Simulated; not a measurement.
# N2Ag2O2C2, PBE: a self-consistent calculation at fixed positions

Program: an electronic-structure code (development build), plane waves with its own PAW datasets. The cell is strained, with displaced atoms. It was generated, and needn't be a real material.

## Input

Lengths are in Å, energies in eV and positions fractional. Keys for the starting density, mixing and convergence are left out.

```yaml
crystal:
  lattice:
    - [5.471428, 0.008927, -0.019313]
    - [0.010394, 6.404524, -0.002035]
    - [-0.012054, -0.001091, 3.443343]
  atoms:
    - { symbol: "N", position: [0.787825, 0.252873, 0.221173] }
    - { symbol: "N", position: [0.207895, 0.748989, 0.77661] }
    - { symbol: Ag, position: [0.005693, 0.005424, 0.987553] }
    - { symbol: Ag, position: [0.001581, 0.497011, 0.003361] }
    - { symbol: O, position: [0.372983, 0.257648, 0.449197] }
    - { symbol: O, position: [0.620697, 0.745295, 0.553432] }
    - { symbol: C, position: [0.580253, 0.251719, 0.33353] }
    - { symbol: C, position: [0.426455, 0.752138, 0.671609] }
kpoints:
  mp_grid: { grid: [4, 3, 5], shift: [0.0, 0.5, 0.5] }
magnetization:
  spin_polarized: false
scf:
  occupations: { method: fermi_dirac, width: 0.1131 }
  lower_state_search: "off"
hamiltonian:
  pseudopotentials: { kind: paw }
  xc: pbe
basis:
  ecutwfc: 420
```

## Result

- Free energy: -17582.6193 eV per cell, -2197.8274 eV per atom (its zero depends on the PAW datasets)
- Energy extrapolated to zero smearing: -17582.6193 eV per cell
- Valence electrons: 68
- k-points at the start of the run: 31
- Spin: not polarised

Electrons near each atom are the smooth valence density's integral over a sphere (radii in Å: N 1.02, Ag 1.40, O 0.95, C 1.06). The spheres may overlap, only waves up to 11 Å⁻¹ are summed, and the values aren't ionic charges.

| Atom | Electrons |
|---|---|
| N 1 | 5.40 |
| N 2 | 5.29 |
| Ag 3 | 18.03 |
| Ag 4 | 18.04 |
| O 5 | 5.95 |
| O 6 | 6.06 |
| C 7 | 5.52 |
| C 8 | 5.66 |

Long-wave Fourier components of the smooth valence density, as its integral over the cell times exp(-iG·r), in electrons:

| h k l | d, Å | Re | Im |
|---|---|---|---|
| 0 1 0 | 6.404 | -0.55 | -0.91 |
| 1 0 0 | 5.471 | 21.9 | -0.80 |
| 1 1 0 | 4.167 | 3.61 | -1.26 |
| 1 -1 0 | 4.153 | -3.11 | 0.47 |
| 0 0 1 | 3.443 | 17.4 | 0.90 |
| 0 2 0 | 3.202 | 5.51 | -0.04 |
| 0 1 -1 | 3.034 | 13.5 | -2.02 |
| 0 1 1 | 3.032 | -13.0 | 0.72 |
| 1 0 -1 | 2.924 | 26.5 | -1.10 |
| 1 0 1 | 2.905 | 38.5 | 0.20 |
| 1 2 0 | 2.768 | 31.8 | -1.05 |
| 1 -2 0 | 2.760 | 31.2 | 0.00 |
| 2 0 0 | 2.736 | 20.1 | -1.30 |
| 1 1 -1 | 2.662 | 2.04 | -1.90 |

This state isn't known to be the ground state.
